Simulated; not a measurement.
# Ru3B2H, LDA with spin-orbit coupling: a self-consistent calculation at fixed positions

Program: an electronic-structure code (development build), plane waves with its own PAW datasets. The cell is a known structure type with other elements put in, at an estimated volume. It was generated, and needn't be a real material.

## Input

Lengths are in Å, energies in eV and positions fractional. Keys for the starting density, mixing and convergence are left out.

```yaml
crystal:
  lattice:
    - [4.96033363, 0.0, 0.0]
    - [-2.48016631, 4.29577574, 0.0]
    - [0.0, 0.0, 2.75474399]
  atoms:
    - { symbol: Ru, position: [0.5, 0.0, 0.5], spin: 2, spin_axis: [1.0, 0.0, 0.0] }
    - { symbol: Ru, position: [0.5, 0.5, 0.5], spin: 2, spin_axis: [1.0, 0.0, 0.0] }
    - { symbol: Ru, position: [0.0, 0.5, 0.5], spin: 2, spin_axis: [1.0, 0.0, 0.0] }
    - { symbol: B, position: [0.3333, 0.6667, 0.0] }
    - { symbol: B, position: [0.6666, 0.3333, 0.0] }
    - { symbol: H, position: [0.0, 0.0, 0.0] }
kpoints:
  mp_grid: { grid: [4, 4, 6], shift: [0.0, 0.0, 0.0] }
magnetization:
  noncollinear: true
  spin_orbit: true
scf:
  occupations: { method: gaussian, width: 0.0218 }
hamiltonian:
  pseudopotentials: { kind: paw_fr }
  xc: lda
basis:
  ecutwfc: 420
```

## Result

- Free energy: -17587.5208 eV per cell, -2931.2535 eV per atom (its zero depends on the PAW datasets)
- Energy extrapolated to zero smearing: -17587.5205 eV per cell
- Valence electrons: 55
- k-points at the start of the run: 34
- Spin: spinor wavefunctions
- Total spin moment of the cell: about (-0.2, 0.0, 0.0) μB

Electrons near each atom are the smooth valence density's integral over a sphere (radii in Å: Ru 1.40, B 1.15, H 0.66). The spheres may overlap, only waves up to 11 Å⁻¹ are summed, and the values aren't ionic charges. The spin moments are the program's own, under a smooth weight round each atom that overlaps its neighbours', so an atom can show some of a neighbour's spin and they needn't add up to the total.

| Atom | Electrons | Spin moment (x, y, z), μB |
|---|---|---|
| Ru 1 | 16.30 | 0.03, 0.00, 0.00 |
| Ru 2 | 16.30 | 0.03, 0.00, 0.00 |
| Ru 3 | 16.30 | 0.03, 0.00, 0.00 |
| B 4 | 4.19 | 0.00, 0.00, 0.00 |
| B 5 | 4.19 | 0.00, 0.00, 0.00 |
| H 6 | 0.40 | -0.23, 0.00, 0.00 |

Long-wave Fourier components of the smooth valence density, as its integral over the cell times exp(-iG·r), in electrons:

| h k l | d, Å | Re | Im |
|---|---|---|---|
| 0 1 0 | 4.296 | -13.6 | 0.00 |
| 1 0 0 | 4.296 | -13.6 | 0.00 |
| 1 -1 0 | 4.296 | -13.6 | 0.00 |
| 0 0 1 | 2.755 | -23.5 | 0.00 |
| 1 1 0 | 2.480 | -5.40 | 0.00 |
| 1 -2 0 | 2.480 | -5.40 | 0.00 |
| 2 -1 0 | 2.480 | -5.40 | 0.00 |
| 0 1 1 | 2.319 | 6.75 | 0.00 |
| 0 1 -1 | 2.319 | 6.75 | 0.00 |
| 1 0 1 | 2.319 | 6.75 | 0.00 |
| 1 0 -1 | 2.319 | 6.75 | 0.00 |
| 1 -1 1 | 2.319 | 6.75 | 0.00 |
| 1 -1 -1 | 2.319 | 6.75 | 0.00 |
| 0 2 0 | 2.148 | 19.1 | 0.00 |

This state isn't known to be the ground state.
